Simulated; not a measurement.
# SbMg2Li2Si2, r2SCAN: a self-consistent calculation at fixed positions

Program: an electronic-structure code (development build), plane waves with its own PAW datasets. The cell is a known structure type with other elements put in, at an estimated volume. It was generated, and needn't be a real material.

## Input

Lengths are in Å, energies in eV and positions fractional. Keys for the starting density, mixing and convergence are left out.

```yaml
crystal:
  lattice:
    - [2.223815, 3.851757, 0.0]
    - [-2.223815, 3.851757, 0.0]
    - [-2.223815, 1.283916, 8.436703]
  atoms:
    - { symbol: Sb, position: [0.0, 0.0, 0.0] }
    - { symbol: Mg, position: [0.86439, 0.27122, 0.59317] }
    - { symbol: Mg, position: [0.13561, 0.72878, 0.40683] }
    - { symbol: Li, position: [0.42941, 0.14118, 0.28823] }
    - { symbol: Li, position: [0.57059, 0.85882, 0.71177] }
    - { symbol: Si, position: [0.7579, 0.4842, 0.2737] }
    - { symbol: Si, position: [0.2421, 0.5158, 0.7263] }
kpoints:
  mp_grid: { grid: [5, 5, 2], shift: [0.0, 0.0, 0.0] }
magnetization:
  spin_polarized: false
scf:
  occupations: { method: fermi_dirac, width: 0.0214 }
  lower_state_search: "off"
hamiltonian:
  pseudopotentials: { kind: paw }
  xc: r2scan
basis:
  ecutwfc: 500
```

## Result

- Free energy: -12039.4534 eV per cell, -1719.9219 eV per atom (its zero depends on the PAW datasets)
- Energy extrapolated to zero smearing: -12039.4516 eV per cell
- Valence electrons: 49
- k-points at the start of the run: 18
- Spin: not polarised

Electrons near each atom are the smooth valence density's integral over a sphere (radii in Å: Sb 1.40, Mg 1.40, Li 1.40, Si 1.40). The spheres may overlap, only waves up to 11 Å⁻¹ are summed, and the values aren't ionic charges.

| Atom | Electrons |
|---|---|
| Sb 1 | 12.78 |
| Mg 2 | 9.00 |
| Mg 3 | 9.00 |
| Li 4 | 2.84 |
| Li 5 | 2.84 |
| Si 6 | 3.15 |
| Si 7 | 3.15 |

Long-wave Fourier components of the smooth valence density, as its integral over the cell times exp(-iG·r), in electrons:

| h k l | d, Å | Re | Im |
|---|---|---|---|
| 0 0 1 | 8.437 | -4.17 | 0.00 |
| 0 0 2 | 4.218 | 9.32 | 0.00 |
| 0 1 1 | 3.808 | 17.1 | 0.00 |
| 1 1 0 | 3.808 | 17.1 | 0.00 |
| 1 0 0 | 3.808 | 17.1 | 0.00 |
| 0 1 0 | 3.685 | 7.28 | 0.00 |
| 1 0 -1 | 3.685 | 7.32 | 0.00 |
| 1 1 1 | 3.685 | 7.32 | 0.00 |
| 1 1 -1 | 3.290 | -2.81 | 0.00 |
| 0 1 2 | 3.290 | -2.85 | 0.00 |
| 1 0 1 | 3.290 | -2.81 | 0.00 |
| 0 1 -1 | 3.065 | 5.60 | 0.00 |
| 1 0 -2 | 3.065 | 5.61 | 0.00 |
| 1 1 2 | 3.065 | 5.61 | 0.00 |

This state isn't known to be the ground state.
